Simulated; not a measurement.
# LuO8V2K3Rh, PBE: a self-consistent calculation at fixed positions

Program: an electronic-structure code (development build), plane waves with its own PAW datasets. The cell is a crystal's, with a point defect. It was generated, and needn't be a real material.

## Input

Lengths are in Å, energies in eV and positions fractional. Keys for the starting density, mixing and convergence are left out.

```yaml
crystal:
  lattice:
    - [6.013669, -0.168278, 0.097941]
    - [-3.152568, 5.318604, -0.19855]
    - [0.126763, -0.223548, 8.049229]
  atoms:
    - { symbol: Lu, position: [0.005584, 0.999411, 0.504951] }
    - { symbol: O, position: [0.698171, 0.344937, 0.036514] }
    - { symbol: O, position: [0.33101, 0.673515, 0.961661] }
    - { symbol: V, position: [0.66239, 0.328046, 0.257561] }
    - { symbol: V, position: [0.319847, 0.651651, 0.752008] }
    - { symbol: K, position: [0.001469, 0.993278, 0.997747] }
    - { symbol: O, position: [0.355473, 0.175477, 0.330823] }
    - { symbol: O, position: [0.843548, 0.172984, 0.338037] }
    - { symbol: O, position: [0.82957, 0.657588, 0.32902] }
    - { symbol: O, position: [0.151002, 0.336812, 0.677609] }
    - { symbol: O, position: [0.161725, 0.804472, 0.668464] }
    - { symbol: O, position: [0.65367, 0.833483, 0.664381] }
    - { symbol: K, position: [0.670172, 0.337254, 0.713084] }
    - { symbol: K, position: [0.334989, 0.668916, 0.296163] }
    - { symbol: Rh, position: [0.450272, 0.487193, 0.957169] }
kpoints:
  mp_grid: { grid: [4, 4, 3], shift: [0.0, 0.0, 0.5] }
magnetization:
  spin_polarized: false
scf:
  occupations: { method: fermi_dirac }
  lower_state_search: "off"
hamiltonian:
  pseudopotentials: { kind: paw }
  xc: pbe
basis:
  ecutwfc: 420
```

## Result

- Free energy: -36122.5853 eV per cell, -2408.1724 eV per atom (its zero depends on the PAW datasets)
- Energy extrapolated to zero smearing: -36122.4819 eV per cell
- Valence electrons: 143
- k-points at the start of the run: 26
- Spin: not polarised

Electrons near each atom are the smooth valence density's integral over a sphere (radii in Å: Lu 1.40, O 0.95, V 1.40, K 1.40, Rh 1.40). The spheres may overlap, only waves up to 11 Å⁻¹ are summed, and the values aren't ionic charges.

| Atom | Electrons |
|---|---|
| Lu 1 | 22.97 |
| O 2 | 5.61 |
| O 3 | 6.02 |
| V 4 | 13.95 |
| V 5 | 14.42 |
| K 6 | 7.86 |
| O 7 | 5.75 |
| O 8 | 5.59 |
| O 9 | 5.67 |
| O 10 | 5.73 |
| O 11 | 5.64 |
| O 12 | 5.65 |
| K 13 | 7.91 |
| K 14 | 7.85 |
| Rh 15 | 17.18 |

Long-wave Fourier components of the smooth valence density, as its integral over the cell times exp(-iG·r), in electrons:

| h k l | d, Å | Re | Im |
|---|---|---|---|
| 0 0 1 | 8.037 | -10.3 | 5.46 |
| 1 -1 0 | 5.333 | 21.9 | 3.26 |
| 0 1 0 | 5.222 | -6.20 | -0.92 |
| 1 0 0 | 5.087 | -1.47 | -4.68 |
| 1 -1 1 | 4.559 | -25.1 | 6.76 |
| 0 1 -1 | 4.493 | -15.9 | 3.81 |
| 1 -1 -1 | 4.336 | 12.0 | 0.00 |
| 1 0 -1 | 4.302 | -48.9 | -2.67 |
| 1 0 1 | 4.295 | -12.3 | -4.94 |
| 0 1 1 | 4.273 | -48.4 | -4.95 |
| 0 0 2 | 4.018 | -0.28 | 7.72 |
| 1 -1 2 | 3.297 | 38.1 | 6.40 |
| 0 1 -2 | 3.273 | 21.0 | 7.80 |
| 1 0 -2 | 3.156 | 17.7 | 5.27 |

This state isn't known to be the ground state.
